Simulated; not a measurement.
# Hg4Zn4Br4S4, a composed functional: a self-consistent calculation at fixed positions

Program: an electronic-structure code (development build), plane waves with its own PAW datasets. The cell is a known structure type with other elements put in, at an estimated volume, with no exact symmetry. It was generated, and needn't be a real material.

## Input

Lengths are in Å, energies in eV and positions fractional. Keys for the starting density, mixing and convergence are left out.

```yaml
crystal:
  lattice:
    - [8.87594702, 0.02687068, -0.02510212]
    - [4.41056821, -8.9585581, -0.04215668]
    - [0.01285274, -0.01486265, -4.54667831]
  atoms:
    - { symbol: Hg, position: [0.731678, 0.999574, 0.474981] }
    - { symbol: Hg, position: [0.275815, 0.003505, 0.504302] }
    - { symbol: Hg, position: [0.867899, 0.293596, 0.505938] }
    - { symbol: Hg, position: [0.121457, 0.73301, 0.475472] }
    - { symbol: Zn, position: [0.605366, 0.283026, 0.050157] }
    - { symbol: Zn, position: [0.42456, 0.715664, 0.019031] }
    - { symbol: Zn, position: [0.882865, 0.706628, 0.967086] }
    - { symbol: Zn, position: [0.126655, 0.294212, 0.011757] }
    - { symbol: Br, position: [0.769163, 0.497862, 0.012273] }
    - { symbol: Br, position: [0.273789, 0.483721, 0.0026] }
    - { symbol: Br, position: [0.529638, 0.983261, 0.97697] }
    - { symbol: Br, position: [0.98714, 0.004478, 0.005285] }
    - { symbol: S, position: [0.598849, 0.243818, 0.464528] }
    - { symbol: S, position: [0.39293, 0.742133, 0.488408] }
    - { symbol: S, position: [0.860909, 0.752256, 0.502214] }
    - { symbol: S, position: [0.104437, 0.265635, 0.532164] }
kpoints:
  mp_grid: { grid: [3, 2, 4], shift: [0.0, 0.5, 0.5] }
magnetization:
  spin_polarized: false
scf:
  occupations: { method: fermi_dirac }
  lower_state_search: "off"
hamiltonian:
  pseudopotentials: { kind: paw }
  xc: { exchange: rpw86, correlation: pbe }
basis:
  ecutwfc: 420
```

## Result

- Free energy: -83905.0661 eV per cell, -5244.0666 eV per atom (its zero depends on the PAW datasets)
- Energy extrapolated to zero smearing: -83904.9736 eV per cell
- Valence electrons: 180
- k-points at the start of the run: 12
- Spin: not polarised

Electrons near each atom are the smooth valence density's integral over a sphere (radii in Å: Hg 1.40, Zn 1.40, Br 1.40, S 1.32). The spheres may overlap, only waves up to 11 Å⁻¹ are summed, and the values aren't ionic charges.

| Atom | Electrons |
|---|---|
| Hg 1 | 18.91 |
| Hg 2 | 18.63 |
| Hg 3 | 18.95 |
| Hg 4 | 18.72 |
| Zn 5 | 11.62 |
| Zn 6 | 11.34 |
| Zn 7 | 11.38 |
| Zn 8 | 11.33 |
| Br 9 | 6.10 |
| Br 10 | 6.06 |
| Br 11 | 6.09 |
| Br 12 | 6.06 |
| S 13 | 5.83 |
| S 14 | 5.55 |
| S 15 | 5.81 |
| S 16 | 6.07 |

Long-wave Fourier components of the smooth valence density, as its integral over the cell times exp(-iG·r), in electrons:

| h k l | d, Å | Re | Im |
|---|---|---|---|
| 0 1 0 | 8.972 | 19.0 | 0.00 |
| 1 0 0 | 7.975 | 17.1 | 4.49 |
| 1 1 0 | 7.936 | 10.3 | -0.72 |
| 1 -1 0 | 4.974 | -27.6 | 0.30 |
| 1 2 0 | 4.946 | -27.2 | 4.22 |
| 0 0 1 | 4.546 | -21.5 | -7.12 |
| 0 2 0 | 4.486 | -30.2 | 6.20 |
| 2 1 0 | 4.438 | -35.0 | 1.28 |
| 0 1 1 | 4.066 | -34.5 | -0.67 |
| 0 1 -1 | 4.045 | -31.5 | 0.46 |
| 2 0 0 | 3.987 | -18.5 | 1.34 |
| 2 2 0 | 3.968 | -31.5 | 3.24 |
| 1 1 1 | 3.959 | -9.70 | -6.22 |
| 1 0 1 | 3.954 | -16.9 | 4.61 |

This state isn't known to be the ground state.
